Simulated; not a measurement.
# IrLa2Sb8, a composed functional: a self-consistent calculation at fixed positions

Program: an electronic-structure code (development build), plane waves with its own PAW datasets. The cell is a known structure type with other elements put in, at an estimated volume. It was generated, and needn't be a real material.

## Input

Lengths are in Å, energies in eV and positions fractional. Keys for the starting density, mixing and convergence are left out.

```yaml
crystal:
  lattice:
    - [4.869911, 0.0, 0.0]
    - [0.0, 4.869911, 0.0]
    - [0.0, 0.0, 12.740829]
  atoms:
    - { symbol: Ir, position: [0.0, 0.0, 0.5] }
    - { symbol: La, position: [0.0, 0.0, 0.80526] }
    - { symbol: La, position: [0.0, 0.0, 0.19474] }
    - { symbol: Sb, position: [0.5, 0.0, 0.0] }
    - { symbol: Sb, position: [0.0, 0.5, 0.0] }
    - { symbol: Sb, position: [0.0, 0.5, 0.61836] }
    - { symbol: Sb, position: [0.5, 0.0, 0.61836] }
    - { symbol: Sb, position: [0.0, 0.5, 0.38164] }
    - { symbol: Sb, position: [0.5, 0.0, 0.38164] }
    - { symbol: Sb, position: [0.5, 0.5, 0.80366] }
    - { symbol: Sb, position: [0.5, 0.5, 0.19634] }
kpoints:
  mp_grid: { grid: [4, 4, 2], shift: [0.5, 0.5, 0.0] }
magnetization:
  spin_polarized: false
scf:
  occupations: { method: fermi_dirac }
  lower_state_search: "off"
hamiltonian:
  pseudopotentials: { kind: paw }
  xc:
    exchange: { pbe: { weight: 1.0, kappa: 1.225, mu: 0.1973 } }
    correlation: lda
basis:
  ecutwfc: 420
```

## Result

- Free energy: -76821.5796 eV per cell, -6983.7800 eV per atom (its zero depends on the PAW datasets)
- Energy extrapolated to zero smearing: -76821.4732 eV per cell
- Valence electrons: 159
- k-points at the start of the run: 6
- Spin: not polarised

Electrons near each atom are the smooth valence density's integral over a sphere (radii in Å: Ir 1.40, La 1.40, Sb 1.40). The spheres may overlap, only waves up to 11 Å⁻¹ are summed, and the values aren't ionic charges.

| Atom | Electrons |
|---|---|
| Ir 1 | 15.92 |
| La 2 | 8.23 |
| La 3 | 8.23 |
| Sb 4 | 13.06 |
| Sb 5 | 13.06 |
| Sb 6 | 13.11 |
| Sb 7 | 13.11 |
| Sb 8 | 13.11 |
| Sb 9 | 13.11 |
| Sb 10 | 13.09 |
| Sb 11 | 13.09 |

Long-wave Fourier components of the smooth valence density, as its integral over the cell times exp(-iG·r), in electrons:

| h k l | d, Å | Re | Im |
|---|---|---|---|
| 0 0 1 | 12.741 | -13.5 | 0.00 |
| 0 0 2 | 6.370 | 12.1 | 0.00 |
| 0 1 0 | 4.870 | 4.08 | 0.00 |
| 1 0 0 | 4.870 | 4.08 | 0.00 |
| 0 1 1 | 4.549 | -16.5 | 0.00 |
| 0 1 -1 | 4.549 | -16.5 | 0.00 |
| 1 0 1 | 4.549 | -16.5 | 0.00 |
| 1 0 -1 | 4.549 | -16.5 | 0.00 |
| 0 0 3 | 4.247 | 7.04 | 0.00 |
| 0 1 2 | 3.869 | 20.3 | 0.00 |
| 0 1 -2 | 3.869 | 20.3 | 0.00 |
| 1 0 2 | 3.869 | 20.3 | 0.00 |
| 1 0 -2 | 3.869 | 20.3 | 0.00 |
| 1 1 0 | 3.443 | -18.4 | 0.00 |

This state isn't known to be the ground state.
